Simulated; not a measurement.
# Sc6Sn2B2, r2SCAN: a self-consistent calculation at fixed positions

Program: an electronic-structure code (development build), plane waves with its own PAW datasets. The cell is disordered. It was generated, and needn't be a real material.

## Input

Lengths are in Å, energies in eV and positions fractional. Keys for the starting density, mixing and convergence are left out.

```yaml
crystal:
  lattice:
    - [5.927071, 0.150566, -0.637301]
    - [0.876232, 5.26807, 0.116707]
    - [-1.420019, 0.292225, 6.588842]
  atoms:
    - { symbol: Sc, position: [0.02938, 0.7729, 0.077535] }
    - { symbol: Sc, position: [0.111819, 0.22288, 0.320905] }
    - { symbol: Sc, position: [0.249233, 0.224987, 0.937479] }
    - { symbol: Sc, position: [0.631574, 0.206166, 0.380623] }
    - { symbol: Sc, position: [0.754969, 0.534132, 0.72488] }
    - { symbol: Sc, position: [0.101827, 0.846995, 0.645589] }
    - { symbol: Sn, position: [0.785753, 0.656033, 0.339222] }
    - { symbol: Sn, position: [0.482785, 0.627431, 0.987772] }
    - { symbol: B, position: [0.72872, 0.096762, 0.817218] }
    - { symbol: B, position: [0.409071, 0.88727, 0.231637] }
kpoints:
  mp_grid: { grid: [3, 4, 3], shift: [0.0, 0.5, 0.0] }
magnetization:
  spin_polarized: false
scf:
  occupations: { method: fermi_dirac }
  lower_state_search: "off"
hamiltonian:
  pseudopotentials: { kind: paw }
  xc: r2scan
basis:
  ecutwfc: 500
```

## Result

- Free energy: -25229.7348 eV per cell, -2522.9735 eV per atom (its zero depends on the PAW datasets)
- Energy extrapolated to zero smearing: -25229.5800 eV per cell
- Valence electrons: 100
- k-points at the start of the run: 18
- Spin: not polarised

Electrons near each atom are the smooth valence density's integral over a sphere (radii in Å: Sc 1.40, Sn 1.40, B 1.15). The spheres may overlap, only waves up to 11 Å⁻¹ are summed, and the values aren't ionic charges.

| Atom | Electrons |
|---|---|
| Sc 1 | 9.75 |
| Sc 2 | 9.61 |
| Sc 3 | 9.60 |
| Sc 4 | 9.66 |
| Sc 5 | 9.66 |
| Sc 6 | 9.64 |
| Sn 7 | 12.90 |
| Sn 8 | 12.71 |
| B 9 | 2.33 |
| B 10 | 2.85 |

Long-wave Fourier components of the smooth valence density, as its integral over the cell times exp(-iG·r), in electrons:

| h k l | d, Å | Re | Im |
|---|---|---|---|
| 0 0 1 | 6.380 | 5.94 | -8.54 |
| 1 0 0 | 5.544 | 6.03 | 4.99 |
| 0 1 0 | 5.226 | -7.59 | 9.81 |
| 1 0 -1 | 5.077 | -11.4 | -14.9 |
| 1 1 0 | 4.264 | -0.94 | -9.42 |
| 0 1 1 | 4.242 | -8.28 | 4.36 |
| 0 1 -1 | 3.869 | -1.48 | 9.20 |
| 1 1 -1 | 3.867 | 0.87 | -11.2 |
| 1 0 1 | 3.642 | -3.92 | -15.1 |
| 1 -1 0 | 3.464 | 15.8 | -18.8 |
| 1 -1 -1 | 3.451 | 5.75 | 10.7 |
| 1 1 1 | 3.293 | 4.08 | 8.51 |
| 1 0 -2 | 3.258 | -0.60 | -1.77 |
| 0 0 2 | 3.190 | -1.09 | 12.4 |

This state isn't known to be the ground state.
